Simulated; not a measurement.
# As2Tl2SnS6, r2SCAN with spin-orbit coupling: a self-consistent calculation at fixed positions

Program: an electronic-structure code (development build), plane waves with its own PAW datasets. The cell is a crystal's, with a point defect. It was generated, and needn't be a real material.

## Input

Lengths are in Å, energies in eV and positions fractional. Keys for the starting density, mixing and convergence are left out.

```yaml
crystal:
  lattice:
    - [6.542106, -0.178137, 0.032867]
    - [-3.425324, 5.877912, -0.078667]
    - [0.035248, -0.077068, 6.813212]
  atoms:
    - { symbol: As, position: [0.980904, 0.993535, 0.991793] }
    - { symbol: Tl, position: [0.336754, 0.663201, 0.36664] }
    - { symbol: Tl, position: [0.671011, 0.33857, 0.607664] }
    - { symbol: As, position: [0.316592, 0.664808, 0.916669] }
    - { symbol: Sn, position: [0.661493, 0.3359, 0.072531] }
    - { symbol: S, position: [0.210592, 0.328863, 0.77487] }
    - { symbol: S, position: [0.659773, 0.862947, 0.769895] }
    - { symbol: S, position: [0.144446, 0.794283, 0.759469] }
    - { symbol: S, position: [0.801087, 0.678249, 0.22937] }
    - { symbol: S, position: [0.331172, 0.126162, 0.23047] }
    - { symbol: S, position: [0.866785, 0.205477, 0.226566] }
kpoints:
  mp_grid: { grid: [3, 3, 3], shift: [0.0, 0.5, 0.0] }
magnetization:
  noncollinear: true
  spin_orbit: true
scf:
  occupations: { method: fermi_dirac }
hamiltonian:
  pseudopotentials: { kind: paw_fr }
  xc: r2scan
basis:
  ecutwfc: 500
```

## Result

- Free energy: -44036.5010 eV per cell, -4003.3183 eV per atom (its zero depends on the PAW datasets)
- Energy extrapolated to zero smearing: -44036.4665 eV per cell
- Valence electrons: 106
- k-points at the start of the run: 14
- Spin: spinor wavefunctions, with every site's spin moment under 0.01 μB

Electrons near each atom are the smooth valence density's integral over a sphere (radii in Å: As 1.40, Tl 1.40, Sn 1.40, S 1.32). The spheres may overlap, only waves up to 11 Å⁻¹ are summed, and the values aren't ionic charges.

| Atom | Electrons |
|---|---|
| As 1 | 13.97 |
| Tl 2 | 11.18 |
| Tl 3 | 11.15 |
| As 4 | 14.56 |
| Sn 5 | 12.78 |
| S 6 | 5.36 |
| S 7 | 5.44 |
| S 8 | 5.46 |
| S 9 | 5.43 |
| S 10 | 5.50 |
| S 11 | 5.43 |

Long-wave Fourier components of the smooth valence density, as the integral over the cell of the density times exp(-iG·r), in electrons:

| h k l | d, Å | Re | Im |
|---|---|---|---|
| 0 0 1 | 6.812 | 23.8 | 0.68 |
| 1 -1 0 | 5.825 | -5.76 | 1.59 |
| 0 1 0 | 5.782 | -5.98 | 2.15 |
| 1 0 0 | 5.563 | -5.08 | -0.78 |
| 1 -1 1 | 4.470 | 4.44 | 1.63 |
| 0 1 -1 | 4.456 | 14.2 | 1.82 |
| 1 -1 -1 | 4.386 | 13.2 | 2.87 |
| 0 1 1 | 4.362 | 4.53 | 1.88 |
| 1 0 -1 | 4.314 | 4.56 | -1.81 |
| 1 0 1 | 4.303 | 14.8 | -0.35 |
| 0 0 2 | 3.406 | 3.87 | 3.01 |
| 1 -2 0 | 3.401 | 39.3 | 1.61 |
| 2 -1 0 | 3.267 | 37.4 | 4.27 |
| 1 1 0 | 3.244 | 37.8 | 2.37 |

This state isn't known to be the ground state.
